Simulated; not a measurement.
# Al2Ga2Ba3, PBE: a self-consistent calculation at fixed positions

Program: an electronic-structure code (development build), plane waves with its own PAW datasets. The cell is a known structure type with other elements put in, then strained and with its atoms displaced. It was generated, and needn't be a real material.

## Input

Lengths are in Å, energies in eV and positions fractional. Keys for the starting density, mixing and convergence are left out.

```yaml
crystal:
  lattice:
    - [0.010072, -0.034267, 4.638527]
    - [4.322733, 0.044485, 0.008847]
    - [2.256233, 10.19051, -2.382436]
  atoms:
    - { symbol: Al, position: [0.390575, 0.058556, 0.883033] }
    - { symbol: Al, position: [0.554701, 0.930414, 0.114588] }
    - { symbol: Ga, position: [0.338283, 0.63532, 0.713697] }
    - { symbol: Ga, position: [0.634276, 0.346493, 0.26748] }
    - { symbol: Ba, position: [0.989329, 0.522485, 0.002997] }
    - { symbol: Ba, position: [0.182586, 0.825201, 0.365574] }
    - { symbol: Ba, position: [0.82631, 0.223249, 0.608295] }
kpoints:
  mp_grid: { grid: [4, 4, 2], shift: [0.0, 0.0, 0.0] }
magnetization:
  spin_polarized: false
scf:
  occupations: { method: methfessel_paxton, width: 0.0394 }
  lower_state_search: "off"
hamiltonian:
  pseudopotentials: { kind: paw }
  xc: pbe
basis:
  ecutwfc: 420
```

## Result

- Free energy: -26490.5664 eV per cell, -3784.3666 eV per atom (its zero depends on the PAW datasets)
- Energy extrapolated to zero smearing: -26490.5664 eV per cell
- Valence electrons: 62
- k-points at the start of the run: 20
- Spin: not polarised

Electrons near each atom are the smooth valence density's integral over a sphere (radii in Å: Al 1.40, Ga 1.40, Ba 1.40). The spheres may overlap, only waves up to 11 Å⁻¹ are summed, and the values aren't ionic charges.

| Atom | Electrons |
|---|---|
| Al 1 | 2.10 |
| Al 2 | 2.20 |
| Ga 3 | 11.94 |
| Ga 4 | 12.03 |
| Ba 5 | 7.44 |
| Ba 6 | 7.42 |
| Ba 7 | 7.41 |

Long-wave Fourier components of the smooth valence density, as its integral over the cell times exp(-iG·r), in electrons:

| h k l | d, Å | Re | Im |
|---|---|---|---|
| 0 0 1 | 10.149 | -4.13 | -1.46 |
| 0 0 2 | 5.074 | -13.7 | -2.67 |
| 1 0 -1 | 4.535 | -8.50 | -0.82 |
| 1 0 0 | 4.508 | -4.50 | -1.32 |
| 0 1 1 | 4.245 | -12.5 | -1.01 |
| 0 1 0 | 4.210 | -12.6 | -0.43 |
| 1 0 -2 | 3.851 | 12.1 | 1.39 |
| 1 0 1 | 3.801 | 13.1 | 2.31 |
| 0 1 2 | 3.676 | 4.46 | 3.78 |
| 0 1 -1 | 3.609 | 6.09 | 2.45 |
| 0 0 3 | 3.383 | 18.1 | 2.75 |
| 1 1 0 | 3.169 | 20.9 | 1.38 |
| 1 -1 -1 | 3.155 | 21.2 | -1.25 |
| 1 0 -3 | 3.076 | 17.7 | -2.08 |

This state isn't known to be the ground state.
